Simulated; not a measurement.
# Rh2BaIn9, a composed functional: a self-consistent calculation at fixed positions

Program: an electronic-structure code (development build), plane waves with its own PAW datasets. The cell is a known structure type with other elements put in, at an estimated volume. It was generated, and needn't be a real material.

## Input

Lengths are in Å, energies in eV and positions fractional. Keys for the starting density, mixing and convergence are left out.

```yaml
crystal:
  lattice:
    - [4.479473, 7.758673, 0.0]
    - [-4.479473, 7.758673, 0.0]
    - [0.0, 0.0, 4.319817]
  atoms:
    - { symbol: Rh, position: [0.6667, 0.6666, 0.0] }
    - { symbol: Rh, position: [0.3334, 0.3333, 0.0] }
    - { symbol: Ba, position: [0.0, 0.0, 0.0] }
    - { symbol: In, position: [0.41409, 0.79296, 0.5] }
    - { symbol: In, position: [0.20704, 0.20705, 0.5] }
    - { symbol: In, position: [0.79295, 0.41409, 0.5] }
    - { symbol: In, position: [0.58591, 0.20704, 0.5] }
    - { symbol: In, position: [0.79296, 0.79295, 0.5] }
    - { symbol: In, position: [0.20705, 0.58591, 0.5] }
    - { symbol: In, position: [0.0, 0.5, 0.0] }
    - { symbol: In, position: [0.5, 0.5, 0.0] }
    - { symbol: In, position: [0.5, 0.0, 0.0] }
kpoints:
  mp_grid: { grid: [3, 3, 4], shift: [0.0, 0.0, 0.0] }
magnetization:
  spin_polarized: false
scf:
  occupations: { method: fermi_dirac }
  lower_state_search: "off"
hamiltonian:
  pseudopotentials: { kind: paw }
  xc: { exchange: rpw86, correlation: lda }
basis:
  ecutwfc: 420
```

## Result

- Free energy: -70382.4739 eV per cell, -5865.2062 eV per atom (its zero depends on the PAW datasets)
- Energy extrapolated to zero smearing: -70382.3985 eV per cell
- Valence electrons: 161
- k-points at the start of the run: 12
- Spin: not polarised

Electrons near each atom are the smooth valence density's integral over a sphere (radii in Å: Rh 1.40, Ba 1.40, In 1.40). The spheres may overlap, only waves up to 11 Å⁻¹ are summed, and the values aren't ionic charges.

| Atom | Electrons |
|---|---|
| Rh 1 | 16.41 |
| Rh 2 | 16.41 |
| Ba 3 | 7.34 |
| In 4 | 11.52 |
| In 5 | 11.52 |
| In 6 | 11.52 |
| In 7 | 11.52 |
| In 8 | 11.52 |
| In 9 | 11.52 |
| In 10 | 11.64 |
| In 11 | 11.64 |
| In 12 | 11.64 |

Long-wave Fourier components of the smooth valence density, as its integral over the cell times exp(-iG·r), in electrons:

| h k l | d, Å | Re | Im |
|---|---|---|---|
| 0 1 0 | 7.759 | -27.1 | -0.01 |
| 1 0 0 | 7.759 | -27.1 | 0.01 |
| 1 1 0 | 7.759 | -27.1 | 0.00 |
| 1 -1 0 | 4.479 | 14.5 | -0.02 |
| 1 2 0 | 4.479 | 14.5 | 0.01 |
| 2 1 0 | 4.479 | 14.5 | -0.01 |
| 0 0 1 | 4.320 | 3.22 | 0.00 |
| 0 2 0 | 3.879 | -3.40 | -0.01 |
| 2 0 0 | 3.879 | -3.40 | 0.01 |
| 2 2 0 | 3.879 | -3.42 | 0.00 |
| 0 1 1 | 3.774 | -11.2 | 0.00 |
| 0 1 -1 | 3.774 | -11.2 | 0.00 |
| 1 0 1 | 3.774 | -11.2 | 0.00 |
| 1 0 -1 | 3.774 | -11.2 | 0.00 |

This state isn't known to be the ground state.
